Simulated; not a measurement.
# Cu2O4Cr2, LDA with spin-orbit coupling: a self-consistent calculation at fixed positions

Program: an electronic-structure code (development build), plane waves with its own PAW datasets. The cell matches entry 8104065 of the Crystallography Open Database, at 1.019 times its volume per atom.

## Input

Lengths are in Å, energies in eV and positions fractional. Keys for the starting density, mixing and convergence are left out.

```yaml
crystal:
  lattice:
    - [2.99230667, 0.0, 0.0]
    - [-1.49615333, 2.59141404, 0.0]
    - [0.0, 0.0, 11.47017351]
  atoms:
    - { symbol: Cu, position: [0.3333, 0.6667, 0.25], spin: 1, spin_axis: [0.31613, -0.8684, -0.38202] }
    - { symbol: Cu, position: [0.6666, 0.3333, 0.75], spin: 1, spin_axis: [0.31613, -0.8684, -0.38202] }
    - { symbol: O, position: [0.3333, 0.6667, 0.0881] }
    - { symbol: O, position: [0.6666, 0.3333, 0.5881] }
    - { symbol: O, position: [0.3333, 0.6667, 0.4119] }
    - { symbol: O, position: [0.6667, 0.3334, 0.9119] }
    - { symbol: Cr, position: [0.0, 0.0, 0.0], spin: 3, spin_axis: [0.31613, -0.8684, -0.38202] }
    - { symbol: Cr, position: [0.0, 0.0, 0.5], spin: 3, spin_axis: [0.31613, -0.8684, -0.38202] }
kpoints:
  mp_grid: { grid: [7, 7, 2], shift: [0.0, 0.0, 0.5] }
magnetization:
  noncollinear: true
  spin_orbit: true
scf:
  occupations: { method: fermi_dirac }
hamiltonian:
  pseudopotentials: { kind: paw_fr }
  xc: lda
total_charge: 2
basis:
  ecutwfc: 420
```

## Result

- Free energy: -22001.4732 eV per cell, -2750.1841 eV per atom (its zero depends on the PAW datasets)
- Energy extrapolated to zero smearing: -22001.3637 eV per cell
- Valence electrons: 88
- k-points at the start of the run: 98
- Spin: spinor wavefunctions
- Total spin moment of the cell: about (0.1, -0.1, -4.0) μB

Electrons near each atom are the smooth valence density's integral over a sphere (radii in Å: Cu 1.40, O 0.95, Cr 1.40). The spheres may overlap, only waves up to 11 Å⁻¹ are summed, and the values aren't ionic charges. The spin moments are the program's own, under a smooth weight round each atom that overlaps its neighbours', so an atom can show some of a neighbour's spin and they needn't add up to the total.

| Atom | Electrons | Spin moment (x, y, z), μB |
|---|---|---|
| Cu 1 | 18.60 | 0.00, 0.01, 0.22 |
| Cu 2 | 18.60 | 0.00, 0.01, 0.22 |
| O 3 | 5.61 | 0.00, -0.01, -0.20 |
| O 4 | 5.61 | 0.00, -0.01, -0.20 |
| O 5 | 5.61 | 0.00, -0.01, -0.20 |
| O 6 | 5.61 | 0.00, -0.01, -0.20 |
| Cr 7 | 13.72 | 0.03, -0.08, -2.10 |
| Cr 8 | 13.72 | 0.03, -0.08, -2.10 |

Long-wave Fourier components of the smooth valence density, as its integral over the cell times exp(-iG·r), in electrons:

| h k l | d, Å | Re | Im |
|---|---|---|---|
| 0 0 2 | 5.735 | -0.61 | 0.00 |
| 0 0 4 | 2.868 | 35.9 | 0.00 |
| 0 1 0 | 2.591 | -4.74 | 0.00 |
| 1 0 0 | 2.591 | -4.74 | -0.01 |
| 1 -1 0 | 2.591 | -4.75 | -0.01 |
| 0 1 1 | 2.528 | 29.9 | 0.00 |
| 0 1 -1 | 2.528 | -29.9 | 0.00 |
| 1 0 1 | 2.528 | -29.9 | -0.01 |
| 1 0 -1 | 2.528 | 29.9 | 0.01 |
| 1 -1 1 | 2.528 | 29.9 | 0.01 |
| 1 -1 -1 | 2.528 | -29.9 | -0.01 |
| 0 1 2 | 2.361 | 24.9 | 0.00 |
| 0 1 -2 | 2.361 | 24.9 | 0.00 |
| 1 0 2 | 2.361 | 24.9 | 0.01 |

This state isn't known to be the ground state.
